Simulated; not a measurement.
# Ti6Ir2, r2SCAN: a self-consistent calculation at fixed positions

Program: an electronic-structure code (development build), plane waves with its own PAW datasets. The cell is a known structure type with other elements put in, at an estimated volume. It was generated, and needn't be a real material.

## Input

Lengths are in Å, energies in eV and positions fractional. Keys for the starting density, mixing and convergence are left out.

```yaml
crystal:
  lattice:
    - [4.963906, 0.0, 0.0]
    - [0.0, 4.963906, 0.0]
    - [0.0, 0.0, 4.963906]
  atoms:
    - { symbol: Ti, position: [0.25, 0.0, 0.5] }
    - { symbol: Ti, position: [0.5, 0.75, 0.0] }
    - { symbol: Ti, position: [0.75, 0.0, 0.5] }
    - { symbol: Ti, position: [0.5, 0.25, 0.0] }
    - { symbol: Ti, position: [0.0, 0.5, 0.75] }
    - { symbol: Ti, position: [0.0, 0.5, 0.25] }
    - { symbol: Ir, position: [0.0, 0.0, 0.0] }
    - { symbol: Ir, position: [0.5, 0.5, 0.5] }
kpoints:
  mp_grid: { grid: [4, 4, 4], shift: [0.5, 0.5, 0.5] }
magnetization:
  spin_polarized: false
scf:
  occupations: { method: gaussian, width: 0.0365 }
  lower_state_search: "off"
hamiltonian:
  pseudopotentials: { kind: paw }
  xc: r2scan
basis:
  ecutwfc: 500
```

## Result

- Free energy: -38928.6035 eV per cell, -4866.0754 eV per atom (its zero depends on the PAW datasets)
- Energy extrapolated to zero smearing: -38928.5983 eV per cell
- Valence electrons: 106
- k-points at the start of the run: 4
- Spin: not polarised

Electrons near each atom are the smooth valence density's integral over a sphere (radii in Å: Ti 1.40, Ir 1.40). The spheres may overlap, only waves up to 11 Å⁻¹ are summed, and the values aren't ionic charges.

| Atom | Electrons |
|---|---|
| Ti 1 | 11.17 |
| Ti 2 | 11.17 |
| Ti 3 | 11.17 |
| Ti 4 | 11.17 |
| Ti 5 | 11.17 |
| Ti 6 | 11.17 |
| Ir 7 | 16.17 |
| Ir 8 | 16.17 |

Long-wave Fourier components of the smooth valence density, as its integral over the cell times exp(-iG·r), in electrons:

| h k l | d, Å | Re | Im |
|---|---|---|---|
| 0 1 1 | 3.510 | 6.47 | 0.00 |
| 0 1 -1 | 3.510 | 6.47 | 0.00 |
| 1 0 1 | 3.510 | 6.47 | 0.00 |
| 1 0 -1 | 3.510 | 6.47 | 0.00 |
| 1 1 0 | 3.510 | 6.47 | 0.00 |
| 1 -1 0 | 3.510 | 6.47 | 0.00 |
| 0 0 2 | 2.482 | 28.3 | 0.00 |
| 0 2 0 | 2.482 | 28.3 | 0.00 |
| 2 0 0 | 2.482 | 28.3 | 0.00 |
| 0 1 2 | 2.220 | 21.7 | 0.00 |
| 0 1 -2 | 2.220 | 21.7 | 0.00 |
| 0 2 1 | 2.220 | -21.7 | 0.00 |
| 0 2 -1 | 2.220 | -21.7 | 0.00 |
| 1 0 2 | 2.220 | -21.7 | 0.00 |

This state isn't known to be the ground state.
